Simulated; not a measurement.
# S2Ti, PBE: a self-consistent calculation at fixed positions

Program: an electronic-structure code (development build), plane waves with its own PAW datasets. The cell is a known structure type with other elements put in, at an estimated volume. It was generated, and needn't be a real material.

## Input

Lengths are in Å, energies in eV and positions fractional. Keys for the starting density, mixing and convergence are left out.

```yaml
crystal:
  lattice:
    - [0.0, 2.881327, 2.881327]
    - [2.881327, 0.0, 2.881327]
    - [2.881327, 2.881327, 0.0]
  atoms:
    - { symbol: S, position: [0.25, 0.25, 0.25] }
    - { symbol: S, position: [0.75, 0.75, 0.75] }
    - { symbol: Ti, position: [0.0, 0.0, 0.0] }
kpoints:
  mp_grid: { grid: [5, 5, 5], shift: [0.0, 0.0, 0.0] }
magnetization:
  spin_polarized: false
scf:
  occupations: { method: fermi_dirac, width: 0.0221 }
  lower_state_search: "off"
hamiltonian:
  pseudopotentials: { kind: paw }
  xc: pbe
basis:
  ecutwfc: 420
```

## Result

- Free energy: -4306.1229 eV per cell, -1435.3743 eV per atom (its zero depends on the PAW datasets)
- Energy extrapolated to zero smearing: -4306.1209 eV per cell
- Valence electrons: 24
- k-points at the start of the run: 10
- Spin: not polarised

Electrons near each atom are the smooth valence density's integral over a sphere (radii in Å: S 1.32, Ti 1.40). The spheres may overlap, only waves up to 11 Å⁻¹ are summed, and the values aren't ionic charges.

| Atom | Electrons |
|---|---|
| S 1 | 5.51 |
| S 2 | 5.51 |
| Ti 3 | 11.12 |

Long-wave Fourier components of the smooth valence density, as its integral over the cell times exp(-iG·r), in electrons:

| h k l | d, Å | Re | Im |
|---|---|---|---|
| 0 0 1 | 3.327 | 7.85 | 0.00 |
| 0 1 0 | 3.327 | 7.85 | 0.00 |
| 1 0 0 | 3.327 | 7.85 | 0.00 |
| 1 1 1 | 3.327 | 7.85 | 0.00 |
| 0 1 1 | 2.881 | 2.06 | 0.00 |
| 1 0 1 | 2.881 | 2.06 | 0.00 |
| 1 1 0 | 2.881 | 2.06 | 0.00 |
| 0 1 -1 | 2.037 | 6.75 | 0.00 |
| 1 0 -1 | 2.037 | 6.75 | 0.00 |
| 1 1 2 | 2.037 | 6.75 | 0.00 |
| 1 2 1 | 2.037 | 6.75 | 0.00 |
| 1 -1 0 | 2.037 | 6.75 | 0.00 |
| 2 1 1 | 2.037 | 6.75 | 0.00 |
| 0 1 2 | 1.738 | 3.84 | 0.00 |

This state isn't known to be the ground state.
